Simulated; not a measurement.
# CsCdCl3, HSE06: a self-consistent calculation at fixed positions

Program: an electronic-structure code (development build), plane waves with its own PAW datasets. The cell is a known structure type with other elements put in, at an estimated volume. It was generated, and needn't be a real material.

## Input

Lengths are in Å, energies in eV and positions fractional. Keys for the starting density, mixing and convergence are left out.

```yaml
crystal:
  lattice:
    - [5.371959, 0.0, 0.0]
    - [0.0, 5.371959, 0.0]
    - [0.0, 0.0, 5.371959]
  atoms:
    - { symbol: Cs, position: [0.0, 0.0, 0.0] }
    - { symbol: Cd, position: [0.5, 0.5, 0.5] }
    - { symbol: Cl, position: [0.0, 0.5, 0.5] }
    - { symbol: Cl, position: [0.5, 0.0, 0.5] }
    - { symbol: Cl, position: [0.5, 0.5, 0.0] }
kpoints:
  mp_grid: { grid: [2, 2, 2], shift: [0, 0, 0] }
magnetization:
  spin_polarized: false
scf:
  occupations: { method: gaussian, width: 0.0258 }
hamiltonian:
  pseudopotentials: { kind: paw }
  xc: hse06
basis:
  ecutwfc: 420
```

## Result

The hybrid ran on the mesh above. Its free energy and density were then corrected to a 4×4×4 mesh, by adding the change that a PBE run showed between the two meshes.

- Free energy: -17182.1247 eV per cell, -3436.4249 eV per atom (its zero depends on the PAW datasets)
- Valence electrons: 50
- k-points at the start of the run: 4
- Spin: not polarised

Electrons near each atom are the smooth valence density's integral over a sphere (radii in Å: Cs 1.40, Cd 1.40, Cl 1.28). The spheres may overlap, only waves up to 11 Å⁻¹ are summed, and the values aren't ionic charges.

| Atom | Electrons |
|---|---|
| Cs 1 | 6.69 |
| Cd 2 | 18.46 |
| Cl 3 | 6.22 |
| Cl 4 | 6.22 |
| Cl 5 | 6.22 |

Long-wave Fourier components of the smooth valence density, as its integral over the cell times exp(-iG·r), in electrons:

| h k l | d, Å | Re | Im |
|---|---|---|---|
| 0 0 1 | 5.372 | -16.8 | 0.00 |
| 0 1 0 | 5.372 | -16.8 | 0.00 |
| 1 0 0 | 5.372 | -16.8 | 0.00 |
| 0 1 1 | 3.799 | 14.9 | 0.00 |
| 0 1 -1 | 3.799 | 14.9 | 0.00 |
| 1 0 1 | 3.799 | 14.9 | 0.00 |
| 1 0 -1 | 3.799 | 14.9 | 0.00 |
| 1 1 0 | 3.799 | 14.9 | 0.00 |
| 1 -1 0 | 3.799 | 14.9 | 0.00 |
| 1 1 1 | 3.102 | 0.61 | 0.00 |
| 1 1 -1 | 3.102 | 0.61 | 0.00 |
| 1 -1 1 | 3.102 | 0.61 | 0.00 |
| 1 -1 -1 | 3.102 | 0.61 | 0.00 |
| 0 0 2 | 2.686 | 23.6 | 0.00 |

This state isn't known to be the ground state.
